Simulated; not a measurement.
# MnV3, PBE0: a self-consistent calculation at fixed positions

Program: an electronic-structure code (development build), plane waves with its own PAW datasets. The cell is a known structure type with other elements put in, at an estimated volume. It was generated, and needn't be a real material.

## Input

Lengths are in Å, energies in eV and positions fractional. Keys for the starting density, mixing and convergence are left out.

```yaml
crystal:
  lattice:
    - [4.67868, 0.0, 0.0]
    - [0.0, 4.67868, 0.0]
    - [0.0, 0.0, 4.67868]
  atoms:
    - { symbol: Mn, position: [0.0, 0.0, 0.0], spin: 4.5 }
    - { symbol: V, position: [0.5, 0.0, 0.5], spin: 2.0 }
    - { symbol: V, position: [0.0, 0.5, 0.5], spin: 2.0 }
    - { symbol: V, position: [0.5, 0.5, 0.0], spin: 2.0 }
kpoints:
  mp_grid: { grid: [2, 2, 2], shift: [0, 0, 0] }
magnetization:
  spin_polarized: true
scf:
  occupations: { method: fermi_dirac }
hamiltonian:
  pseudopotentials: { kind: paw }
  xc: pbe0
basis:
  ecutwfc: 420
```

## Result

The hybrid ran on the mesh above. Its free energy and density were then corrected to a 4×4×4 mesh, by adding the change that a PBE run showed between the two meshes.

- Free energy: -12629.3028 eV per cell, -3157.3257 eV per atom (its zero depends on the PAW datasets)
- Valence electrons: 54
- Spin: collinear
- Total spin moment of the cell: about 2.3 μB

Electrons near each atom are the smooth valence density's integral over a sphere (radii in Å: Mn 1.40, V 1.40). The spheres may overlap, only waves up to 11 Å⁻¹ are summed, and the values aren't ionic charges. The spin moments are the program's own, from other spheres that don't overlap.

| Atom | Electrons | Spin moment, μB |
|---|---|---|
| Mn 1 | 13.63 | 4.83 |
| V 2 | 11.58 | 3.01 |
| V 3 | 11.50 | -2.78 |
| V 4 | 11.50 | -2.78 |

Long-wave Fourier components of the smooth valence density, as its integral over the cell times exp(-iG·r), in electrons:

| h k l | d, Å | Re | Im |
|---|---|---|---|
| 0 0 1 | 4.679 | 1.96 | 0.00 |
| 0 1 0 | 4.679 | 2.13 | 0.00 |
| 1 0 0 | 4.679 | 1.96 | 0.00 |
| 0 1 1 | 3.308 | 2.00 | 0.00 |
| 0 1 -1 | 3.308 | 2.00 | 0.00 |
| 1 0 1 | 3.308 | 2.06 | 0.00 |
| 1 0 -1 | 3.308 | 2.06 | 0.00 |
| 1 1 0 | 3.308 | 2.00 | 0.00 |
| 1 -1 0 | 3.308 | 2.00 | 0.00 |
| 1 1 1 | 2.701 | 32.4 | 0.00 |
| 1 1 -1 | 2.701 | 32.4 | 0.00 |
| 1 -1 1 | 2.701 | 32.4 | 0.00 |
| 1 -1 -1 | 2.701 | 32.4 | 0.00 |
| 0 0 2 | 2.339 | 29.1 | 0.00 |

This state isn't known to be the ground state.
